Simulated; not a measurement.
# TeF2La2, a composed functional: a self-consistent calculation at fixed positions

Program: an electronic-structure code (development build), plane waves with its own PAW datasets. The cell is a known structure type with other elements put in, at an estimated volume. It was generated, and needn't be a real material.

## Input

Lengths are in Å, energies in eV and positions fractional. Keys for the starting density, mixing and convergence are left out.

```yaml
crystal:
  lattice:
    - [0.0, 4.155642, 0.0]
    - [4.155642, 0.0, 0.0]
    - [2.077821, 2.077821, -6.599681]
  atoms:
    - { symbol: Te, position: [0.0, 0.0, 0.0] }
    - { symbol: F, position: [0.25, 0.75, 0.5] }
    - { symbol: F, position: [0.75, 0.25, 0.5] }
    - { symbol: La, position: [0.34175, 0.34175, 0.3165] }
    - { symbol: La, position: [0.65825, 0.65825, 0.6835] }
kpoints:
  mp_grid: { grid: [5, 5, 3], shift: [0.0, 0.0, 0.5] }
magnetization:
  spin_polarized: false
scf:
  occupations: { method: fermi_dirac }
  lower_state_search: "off"
hamiltonian:
  pseudopotentials: { kind: paw }
  xc: { exchange: r2scan, correlation: pbesol }
basis:
  ecutwfc: 500
```

## Result

- Free energy: -21184.6753 eV per cell, -4236.9351 eV per atom (its zero depends on the PAW datasets)
- Energy extrapolated to zero smearing: -21184.6199 eV per cell
- Valence electrons: 52
- k-points at the start of the run: 24
- Spin: not polarised

Electrons near each atom are the smooth valence density's integral over a sphere (radii in Å: Te 1.40, F 0.96, La 1.40). The spheres may overlap, only waves up to 11 Å⁻¹ are summed, and the values aren't ionic charges.

| Atom | Electrons |
|---|---|
| Te 1 | 14.15 |
| F 2 | 6.83 |
| F 3 | 6.83 |
| La 4 | 8.25 |
| La 5 | 8.25 |

Long-wave Fourier components of the smooth valence density, as its integral over the cell times exp(-iG·r), in electrons:

| h k l | d, Å | Re | Im |
|---|---|---|---|
| 0 0 1 | 6.600 | -5.91 | 0.00 |
| 0 1 0 | 3.964 | 5.19 | 0.00 |
| 0 1 1 | 3.964 | 5.19 | 0.00 |
| 1 0 0 | 3.964 | 5.19 | 0.00 |
| 1 0 1 | 3.964 | 5.19 | 0.00 |
| 0 0 2 | 3.300 | 15.6 | 0.00 |
| 0 1 2 | 3.021 | 17.3 | 0.00 |
| 0 1 -1 | 3.021 | 17.3 | 0.00 |
| 1 0 2 | 3.021 | 17.3 | 0.00 |
| 1 0 -1 | 3.021 | 17.3 | 0.00 |
| 1 1 1 | 2.938 | 6.36 | 0.00 |
| 1 -1 0 | 2.938 | 6.37 | 0.00 |
| 1 1 0 | 2.684 | 16.0 | 0.00 |
| 1 1 2 | 2.684 | 16.0 | 0.00 |

This state isn't known to be the ground state.
